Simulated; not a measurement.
# AlO2Bi, HSE06 with spin-orbit coupling: a self-consistent calculation at fixed positions

Program: an electronic-structure code (development build), plane waves with its own PAW datasets. The cell is a known structure type with other elements put in, at an estimated volume. It was generated, and needn't be a real material.

## Input

Lengths are in Å, energies in eV and positions fractional. Keys for the starting density, mixing and convergence are left out.

```yaml
crystal:
  lattice:
    - [0.0, -1.657402, 2.755594]
    - [0.780653, -1.462031, -2.755594]
    - [5.842171, 1.462031, 2.755594]
  atoms:
    - { symbol: Al, position: [0.5, 0.5, 0.5] }
    - { symbol: O, position: [0.88, 0.12, 0.36] }
    - { symbol: O, position: [0.12, 0.88, 0.64] }
    - { symbol: Bi, position: [0.0, 0.0, 0.0] }
kpoints:
  mp_grid: { grid: [4, 4, 2], shift: [0, 0, 0] }
magnetization:
  noncollinear: true
  spin_orbit: true
scf:
  occupations: { method: fermi_dirac }
hamiltonian:
  pseudopotentials: { kind: paw_fr }
  xc: hse06
basis:
  ecutwfc: 420
```

## Result

The hybrid ran on the mesh above. Its free energy and density were then corrected to a 6×6×3 mesh, by adding the change that a PBE run showed between the two meshes.

- Free energy: -14086.9312 eV per cell, -3521.7328 eV per atom (its zero depends on the PAW datasets)
- Valence electrons: 30
- k-points at the start of the run: 14
- Spin: spinor wavefunctions, with every site's spin moment under 0.01 μB

Electrons near each atom are the smooth valence density's integral over a sphere (radii in Å: Al 1.40, O 0.95, Bi 1.40). The spheres may overlap, only waves up to 11 Å⁻¹ are summed, and the values aren't ionic charges.

| Atom | Electrons |
|---|---|
| Al 1 | 2.53 |
| O 2 | 5.74 |
| O 3 | 5.74 |
| Bi 4 | 12.90 |

Long-wave Fourier components of the smooth valence density, as its integral over the cell times exp(-iG·r), in electrons:

| h k l | d, Å | Re | Im |
|---|---|---|---|
| 0 0 1 | 6.357 | 3.46 | 0.00 |
| 0 0 2 | 3.179 | 7.37 | 0.00 |
| 1 0 0 | 2.756 | 13.1 | 0.00 |
| 0 1 0 | 2.756 | 13.1 | 0.00 |
| 1 -1 1 | 2.756 | 13.1 | 0.00 |
| 1 0 1 | 2.673 | 7.55 | 0.00 |
| 0 1 -1 | 2.673 | 7.55 | 0.00 |
| 1 -1 0 | 2.673 | 7.54 | 0.00 |
| 1 0 -1 | 2.405 | -1.52 | 0.00 |
| 0 1 1 | 2.405 | -1.52 | 0.00 |
| 1 -1 2 | 2.405 | -1.53 | 0.00 |
| 1 0 2 | 2.249 | -0.32 | 0.00 |
| 1 -1 -1 | 2.249 | -0.33 | 0.00 |
| 0 1 -2 | 2.249 | -0.32 | 0.00 |

This state isn't known to be the ground state.
